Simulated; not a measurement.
# Pd4Th4, LDA with spin-orbit coupling: a self-consistent calculation at fixed positions

Program: an electronic-structure code (development build), plane waves with its own PAW datasets. The cell is strained, with displaced atoms. It was generated, and needn't be a real material.

## Input

Lengths are in Å, energies in eV and positions fractional. Keys for the starting density, mixing and convergence are left out.

```yaml
crystal:
  lattice:
    - [7.115659, -0.002324, 0.000214]
    - [-0.001465, 4.487114, 0.001002]
    - [0.000173, 0.001283, 5.749442]
  atoms:
    - { symbol: Pd, position: [0.04016, 0.19223, 0.641718], spin: 1, spin_axis: [3.0e-05, 0.00022, 1.0] }
    - { symbol: Pd, position: [0.467913, 0.794522, 0.117814], spin: 1, spin_axis: [3.0e-05, 0.00022, 1.0] }
    - { symbol: Pd, position: [0.475398, 0.230331, 0.880834], spin: 1, spin_axis: [3.0e-05, 0.00022, 1.0] }
    - { symbol: Pd, position: [0.921069, 0.80449, 0.384858], spin: 1, spin_axis: [3.0e-05, 0.00022, 1.0] }
    - { symbol: Th, position: [0.154081, 0.234582, 0.117362] }
    - { symbol: Th, position: [0.358801, 0.795632, 0.602129] }
    - { symbol: Th, position: [0.663078, 0.285543, 0.316587] }
    - { symbol: Th, position: [0.83748, 0.764438, 0.822196] }
kpoints:
  mp_grid: { grid: [3, 4, 3], shift: [0.5, 0.0, 0.5] }
magnetization:
  noncollinear: true
  spin_orbit: true
scf:
  occupations: { method: fermi_dirac }
hamiltonian:
  pseudopotentials: { kind: paw_fr }
  xc: lda
basis:
  ecutwfc: 420
```

## Result

- Free energy: -79158.9082 eV per cell, -9894.8635 eV per atom (its zero depends on the PAW datasets)
- Energy extrapolated to zero smearing: -79158.7880 eV per cell
- Valence electrons: 120
- k-points at the start of the run: 36
- Spin: spinor wavefunctions, with every site's spin moment under 0.01 μB

Electrons near each atom are the smooth valence density's integral over a sphere (radii in Å: Pd 1.40, Th 1.40). The spheres may overlap, only waves up to 11 Å⁻¹ are summed, and the values aren't ionic charges.

| Atom | Electrons |
|---|---|
| Pd 1 | 17.69 |
| Pd 2 | 17.70 |
| Pd 3 | 17.77 |
| Pd 4 | 17.69 |
| Th 5 | 8.65 |
| Th 6 | 8.65 |
| Th 7 | 8.66 |
| Th 8 | 8.70 |

Long-wave Fourier components of the smooth valence density, as the integral over the cell of the density times exp(-iG·r), in electrons:

| h k l | d, Å | Re | Im |
|---|---|---|---|
| 1 0 0 | 7.116 | -2.58 | -1.07 |
| 0 0 1 | 5.749 | 1.22 | 1.18 |
| 0 1 0 | 4.487 | 17.8 | -0.46 |
| 1 0 1 | 4.472 | -23.8 | -2.87 |
| 1 0 -1 | 4.472 | -36.9 | -10.2 |
| 1 -1 0 | 3.797 | 12.9 | -1.07 |
| 1 1 0 | 3.794 | -5.68 | -3.68 |
| 2 0 0 | 3.558 | 35.6 | 14.1 |
| 0 1 1 | 3.538 | 17.0 | -3.89 |
| 0 1 -1 | 3.537 | -21.9 | -6.65 |
| 1 -1 -1 | 3.169 | -8.13 | -5.42 |
| 1 -1 1 | 3.168 | -4.46 | 4.44 |
| 1 1 1 | 3.167 | -9.58 | -2.94 |
| 1 1 -1 | 3.166 | -10.4 | 2.00 |

This state isn't known to be the ground state.
